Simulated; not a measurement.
# Pt4Sb8, r2SCAN: a self-consistent calculation at fixed positions

Program: an electronic-structure code (development build), plane waves with its own PAW datasets. The cell is a known structure type with other elements put in, at an estimated volume. It was generated, and needn't be a real material.

## Input

Lengths are in Å, energies in eV and positions fractional. Keys for the starting density, mixing and convergence are left out.

```yaml
crystal:
  lattice:
    - [6.45066, 0.0, 0.0]
    - [0.0, 6.45066, 0.0]
    - [0.0, 0.0, 6.45066]
  atoms:
    - { symbol: Pt, position: [0.0, 0.0, 0.0] }
    - { symbol: Pt, position: [0.5, 0.0, 0.5] }
    - { symbol: Pt, position: [0.5, 0.5, 0.0] }
    - { symbol: Pt, position: [0.0, 0.5, 0.5] }
    - { symbol: Sb, position: [0.371, 0.371, 0.371] }
    - { symbol: Sb, position: [0.129, 0.629, 0.871] }
    - { symbol: Sb, position: [0.871, 0.129, 0.629] }
    - { symbol: Sb, position: [0.629, 0.871, 0.129] }
    - { symbol: Sb, position: [0.629, 0.629, 0.629] }
    - { symbol: Sb, position: [0.871, 0.371, 0.129] }
    - { symbol: Sb, position: [0.129, 0.871, 0.371] }
    - { symbol: Sb, position: [0.371, 0.129, 0.871] }
kpoints:
  mp_grid: { grid: [3, 3, 3], shift: [0.5, 0.5, 0.5] }
magnetization:
  spin_polarized: false
scf:
  occupations: { method: fermi_dirac, width: 0.0574 }
  lower_state_search: "off"
hamiltonian:
  pseudopotentials: { kind: paw }
  xc: r2scan
basis:
  ecutwfc: 500
```

## Result

- Free energy: -102146.4462 eV per cell, -8512.2039 eV per atom (its zero depends on the PAW datasets)
- Energy extrapolated to zero smearing: -102146.4452 eV per cell
- Valence electrons: 192
- k-points at the start of the run: 4
- Spin: not polarised

Electrons near each atom are the smooth valence density's integral over a sphere (radii in Å: Pt 1.40, Sb 1.40). The spheres may overlap, only waves up to 11 Å⁻¹ are summed, and the values aren't ionic charges.

| Atom | Electrons |
|---|---|
| Pt 1 | 17.22 |
| Pt 2 | 17.22 |
| Pt 3 | 17.22 |
| Pt 4 | 17.22 |
| Sb 5 | 13.18 |
| Sb 6 | 13.18 |
| Sb 7 | 13.18 |
| Sb 8 | 13.18 |
| Sb 9 | 13.18 |
| Sb 10 | 13.18 |
| Sb 11 | 13.18 |
| Sb 12 | 13.18 |

Long-wave Fourier components of the smooth valence density, as its integral over the cell times exp(-iG·r), in electrons:

| h k l | d, Å | Re | Im |
|---|---|---|---|
| 1 1 1 | 3.724 | 24.3 | 0.00 |
| 1 1 -1 | 3.724 | 24.3 | 0.00 |
| 1 -1 1 | 3.724 | 24.3 | 0.00 |
| 1 -1 -1 | 3.724 | 24.3 | 0.00 |
| 0 0 2 | 3.225 | 42.8 | 0.00 |
| 0 2 0 | 3.225 | 42.8 | 0.00 |
| 2 0 0 | 3.225 | 42.8 | 0.00 |
| 0 2 1 | 2.885 | 49.5 | 0.00 |
| 0 2 -1 | 2.885 | -49.5 | 0.00 |
| 1 0 2 | 2.885 | 49.5 | 0.00 |
| 1 0 -2 | 2.885 | -49.5 | 0.00 |
| 2 1 0 | 2.885 | 49.5 | 0.00 |
| 2 -1 0 | 2.885 | -49.5 | 0.00 |
| 1 2 1 | 2.634 | -31.5 | 0.00 |

This state isn't known to be the ground state.
